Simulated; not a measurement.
# CuCrS2, a composed functional: a self-consistent calculation at fixed positions

Program: an electronic-structure code (development build), plane waves with its own PAW datasets. The cell matches entry 9012112 of the Crystallography Open Database, at 1.022 times its volume per atom.

## Input

Lengths are in Å, energies in eV and positions fractional. Keys for the starting density, mixing and convergence are left out.

```yaml
crystal:
  lattice:
    - [1.74933981, 1.0099808, 6.25157268]
    - [-1.74933981, 1.0099808, 6.25157268]
    - [0.0, -2.01996159, 6.25157268]
  atoms:
    - { symbol: Cu, position: [0.1475, 0.1475, 0.1475] }
    - { symbol: Cr, position: [0.0, 0.0, 0.0] }
    - { symbol: S, position: [0.2661, 0.2661, 0.2661] }
    - { symbol: S, position: [0.7417, 0.7417, 0.7417] }
kpoints:
  mp_grid: { grid: [6, 6, 6], shift: [0.0, 0.0, 0.0] }
magnetization:
  spin_polarized: false
scf:
  occupations: { method: cold, width: 0.0443 }
  lower_state_search: "off"
hamiltonian:
  pseudopotentials: { kind: paw }
  xc: { exchange: r2scan, correlation: pbe }
basis:
  ecutwfc: 500
```

## Result

- Free energy: -11825.8711 eV per cell, -2956.4678 eV per atom (its zero depends on the PAW datasets)
- Energy extrapolated to zero smearing: -11825.8699 eV per cell
- Valence electrons: 45
- k-points at the start of the run: 32
- Spin: not polarised

Electrons near each atom are the smooth valence density's integral over a sphere (radii in Å: Cu 1.40, Cr 1.40, S 1.32). The spheres may overlap, only waves up to 11 Å⁻¹ are summed, and the values aren't ionic charges.

| Atom | Electrons |
|---|---|
| Cu 1 | 18.55 |
| Cr 2 | 13.41 |
| S 3 | 5.53 |
| S 4 | 5.54 |

Long-wave Fourier components of the smooth valence density, as its integral over the cell times exp(-iG·r), in electrons:

| h k l | d, Å | Re | Im |
|---|---|---|---|
| 1 1 1 | 6.252 | -1.77 | -6.37 |
| 2 2 2 | 3.126 | 15.7 | 10.5 |
| 0 1 0 | 2.991 | 17.7 | -11.6 |
| 0 0 1 | 2.991 | 17.7 | -11.6 |
| 1 0 0 | 2.991 | 17.7 | -11.6 |
| 0 1 1 | 2.883 | 0.28 | -13.5 |
| 1 1 0 | 2.883 | 0.28 | -13.5 |
| 1 0 1 | 2.883 | 0.28 | -13.5 |
| 1 2 1 | 2.545 | 0.41 | 6.84 |
| 1 1 2 | 2.545 | 0.41 | 6.84 |
| 2 1 1 | 2.545 | 0.41 | 6.84 |
| 2 2 1 | 2.357 | 5.61 | 12.9 |
| 1 2 2 | 2.357 | 5.61 | 12.9 |
| 2 1 2 | 2.357 | 5.61 | 12.9 |

This state isn't known to be the ground state.
